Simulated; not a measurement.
# S4NiGe, PBE: a self-consistent calculation at fixed positions

Program: an electronic-structure code (development build), plane waves with its own PAW datasets. The cell is a known structure type with other elements put in, then strained and with its atoms displaced. It was generated, and needn't be a real material.

## Input

Lengths are in Å, energies in eV and positions fractional. Keys for the starting density, mixing and convergence are left out.

```yaml
crystal:
  lattice:
    - [-0.042042, 5.32389, 0.19383]
    - [5.394346, -0.042042, 0.016344]
    - [2.662987, 2.484805, -4.109098]
  atoms:
    - { symbol: S, position: [0.350736, 0.422947, 0.727949] }
    - { symbol: S, position: [0.560354, 0.091965, 0.259872] }
    - { symbol: S, position: [0.888323, 0.800962, 0.742897] }
    - { symbol: S, position: [0.161846, 0.627849, 0.274852] }
    - { symbol: Ni, position: [0.001823, 0.001098, 0.987314] }
    - { symbol: Ge, position: [0.277639, 0.760356, 0.491291] }
kpoints:
  mp_grid: { grid: [4, 4, 4], shift: [0.5, 0.0, 0.0] }
magnetization:
  spin_polarized: false
scf:
  occupations: { method: fermi_dirac, width: 0.0121 }
  lower_state_search: "off"
hamiltonian:
  pseudopotentials: { kind: paw }
  xc: pbe
basis:
  ecutwfc: 420
```

## Result

- Free energy: -13736.4337 eV per cell, -2289.4056 eV per atom (its zero depends on the PAW datasets)
- Energy extrapolated to zero smearing: -13736.4328 eV per cell
- Valence electrons: 56
- k-points at the start of the run: 32
- Spin: not polarised

Electrons near each atom are the smooth valence density's integral over a sphere (radii in Å: S 1.32, Ni 1.38, Ge 1.40). The spheres may overlap, only waves up to 11 Å⁻¹ are summed, and the values aren't ionic charges.

| Atom | Electrons |
|---|---|
| S 1 | 5.77 |
| S 2 | 5.83 |
| S 3 | 5.40 |
| S 4 | 5.56 |
| Ni 5 | 17.48 |
| Ge 6 | 15.46 |

Long-wave Fourier components of the smooth valence density, as its integral over the cell times exp(-iG·r), in electrons:

| h k l | d, Å | Re | Im |
|---|---|---|---|
| 1 0 0 | 4.648 | 12.7 | -14.3 |
| 0 1 0 | 4.555 | 14.6 | 14.1 |
| 0 1 1 | 4.526 | 14.8 | -13.6 |
| 1 0 1 | 4.350 | 15.6 | 15.5 |
| 0 0 1 | 4.206 | 2.42 | 0.59 |
| 1 -1 0 | 3.816 | 3.30 | 0.85 |
| 1 1 1 | 3.755 | 3.66 | 1.94 |
| 1 -1 -1 | 2.896 | 22.5 | -11.9 |
| 1 1 0 | 2.884 | 21.1 | 6.53 |
| 1 -1 1 | 2.761 | 22.5 | 8.57 |
| 1 1 2 | 2.725 | 23.0 | -7.24 |
| 0 2 1 | 2.697 | 14.7 | -0.90 |
| 2 0 1 | 2.656 | 14.3 | -2.73 |
| 1 0 -1 | 2.558 | 15.0 | 6.56 |

This state isn't known to be the ground state.
